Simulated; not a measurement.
# SnI3Au, a composed functional: a self-consistent calculation at fixed positions

Program: an electronic-structure code (development build), plane waves with its own PAW datasets. The cell is a known structure type with other elements put in, then strained and with its atoms displaced. It was generated, and needn't be a real material.

## Input

Lengths are in Å, energies in eV and positions fractional. Keys for the starting density, mixing and convergence are left out.

```yaml
crystal:
  lattice:
    - [6.229947, 0.016549, 0.160802]
    - [0.016549, 6.391822, 0.070216]
    - [0.160802, 0.070216, 6.308675]
  atoms:
    - { symbol: Sn, position: [0.528605, 0.493062, 0.521557] }
    - { symbol: I, position: [0.013954, 0.466965, 0.496567] }
    - { symbol: I, position: [0.509639, 0.996989, 0.459441] }
    - { symbol: I, position: [0.523929, 0.518266, 0.004952] }
    - { symbol: Au, position: [0.001241, 0.031972, 0.990296] }
kpoints:
  mp_grid: { grid: [3, 3, 3], shift: [0.0, 0.5, 0.5] }
magnetization:
  spin_polarized: false
scf:
  occupations: { method: cold, width: 0.0401 }
  lower_state_search: "off"
hamiltonian:
  pseudopotentials: { kind: paw }
  xc: { exchange: { rpw86: 0.49, rpbe: 0.51 }, correlation: pbe }
basis:
  ecutwfc: 420
```

## Result

- Free energy: -41877.4843 eV per cell, -8375.4969 eV per atom (its zero depends on the PAW datasets)
- Energy extrapolated to zero smearing: -41877.4848 eV per cell
- Valence electrons: 84
- k-points at the start of the run: 14
- Spin: not polarised

Electrons near each atom are the smooth valence density's integral over a sphere (radii in Å: Sn 1.40, I 1.40, Au 1.40). The spheres may overlap, only waves up to 11 Å⁻¹ are summed, and the values aren't ionic charges.

| Atom | Electrons |
|---|---|
| Sn 1 | 11.94 |
| I 2 | 15.04 |
| I 3 | 15.02 |
| I 4 | 15.03 |
| Au 5 | 17.44 |

Long-wave Fourier components of the smooth valence density, as its integral over the cell times exp(-iG·r), in electrons:

| h k l | d, Å | Re | Im |
|---|---|---|---|
| 0 1 0 | 6.391 | -9.86 | -4.97 |
| 0 0 1 | 6.301 | -9.35 | -1.91 |
| 1 0 0 | 6.224 | -9.54 | 3.80 |
| 1 0 1 | 4.546 | 11.7 | 3.37 |
| 0 1 1 | 4.537 | 12.4 | -1.75 |
| 1 1 0 | 4.468 | 11.4 | -8.99 |
| 1 -1 0 | 4.449 | 12.3 | 4.98 |
| 0 1 -1 | 4.439 | 11.7 | 4.55 |
| 1 0 -1 | 4.319 | 11.6 | -2.52 |
| 1 1 1 | 3.738 | 39.3 | 1.23 |
| 1 -1 1 | 3.671 | 39.0 | 4.79 |
| 1 -1 -1 | 3.598 | 37.7 | -4.89 |
| 1 1 -1 | 3.559 | 37.3 | -8.44 |
| 0 2 0 | 3.195 | 50.6 | -1.83 |

This state isn't known to be the ground state.
